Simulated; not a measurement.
# Ni6In6, a composed functional: a self-consistent calculation at fixed positions

Program: an electronic-structure code (development build), plane waves with its own PAW datasets. The cell is a known structure type with other elements put in, at an estimated volume. It was generated, and needn't be a real material.

## Input

Lengths are in Å, energies in eV and positions fractional. Keys for the starting density, mixing and convergence are left out.

```yaml
crystal:
  lattice:
    - [5.755486, 3.322944, 0.0]
    - [5.755486, -3.322944, 0.0]
    - [0.0, 0.0, -5.337321]
  atoms:
    - { symbol: Ni, position: [0.0104, 0.9896, 0.0005] }
    - { symbol: Ni, position: [0.9896, 0.0104, 0.5005] }
    - { symbol: Ni, position: [0.3337, 0.3329, 0.9997] }
    - { symbol: Ni, position: [0.6663, 0.6671, 0.4997] }
    - { symbol: Ni, position: [0.6671, 0.6663, 0.9997] }
    - { symbol: Ni, position: [0.3329, 0.3337, 0.4997] }
    - { symbol: In, position: [0.3333, 0.6667, 0.2581] }
    - { symbol: In, position: [0.6667, 0.3333, 0.7581] }
    - { symbol: In, position: [0.6666, 0.0, 0.246] }
    - { symbol: In, position: [0.3334, 0.0, 0.746] }
    - { symbol: In, position: [0.0, 0.3334, 0.246] }
    - { symbol: In, position: [0.0, 0.6666, 0.746] }
kpoints:
  mp_grid: { grid: [3, 3, 4], shift: [0.0, 0.0, 0.0] }
magnetization:
  spin_polarized: false
scf:
  occupations: { method: fermi_dirac }
  lower_state_search: "off"
hamiltonian:
  pseudopotentials: { kind: paw }
  xc: { exchange: r2scan, correlation: pbe }
basis:
  ecutwfc: 500
```

## Result

- Free energy: -68737.3718 eV per cell, -5728.1143 eV per atom (its zero depends on the PAW datasets)
- Energy extrapolated to zero smearing: -68737.3009 eV per cell
- Valence electrons: 186
- k-points at the start of the run: 12
- Spin: not polarised

Electrons near each atom are the smooth valence density's integral over a sphere (radii in Å: Ni 1.38, In 1.40). The spheres may overlap, only waves up to 11 Å⁻¹ are summed, and the values aren't ionic charges.

| Atom | Electrons |
|---|---|
| Ni 1 | 17.81 |
| Ni 2 | 17.81 |
| Ni 3 | 17.81 |
| Ni 4 | 17.81 |
| Ni 5 | 17.81 |
| Ni 6 | 17.81 |
| In 7 | 11.70 |
| In 8 | 11.70 |
| In 9 | 11.69 |
| In 10 | 11.69 |
| In 11 | 11.69 |
| In 12 | 11.69 |

Long-wave Fourier components of the smooth valence density, as the integral over the cell of the density times exp(-iG·r), in electrons:

| h k l | d, Å | Re | Im |
|---|---|---|---|
| 0 1 0 | 5.755 | -0.06 | 0.00 |
| 1 0 0 | 5.755 | -0.06 | 0.00 |
| 1 1 0 | 5.755 | -0.04 | 0.00 |
| 0 1 1 | 3.914 | 0.00 | 0.70 |
| 0 1 -1 | 3.914 | 0.00 | 0.70 |
| 1 0 1 | 3.914 | 0.00 | -0.70 |
| 1 0 -1 | 3.914 | 0.00 | -0.70 |
| 1 -1 0 | 3.323 | 61.0 | 0.00 |
| 1 2 0 | 3.323 | 61.2 | 0.00 |
| 2 1 0 | 3.323 | 61.2 | 0.00 |
| 0 2 0 | 2.878 | -0.24 | 0.00 |
| 2 0 0 | 2.878 | -0.24 | 0.00 |
| 2 2 0 | 2.878 | 0.06 | 0.00 |
| 1 -1 1 | 2.821 | 36.9 | -3.75 |

This state isn't known to be the ground state. Spin polarisation was switched off, and a magnetic state may lie much lower.
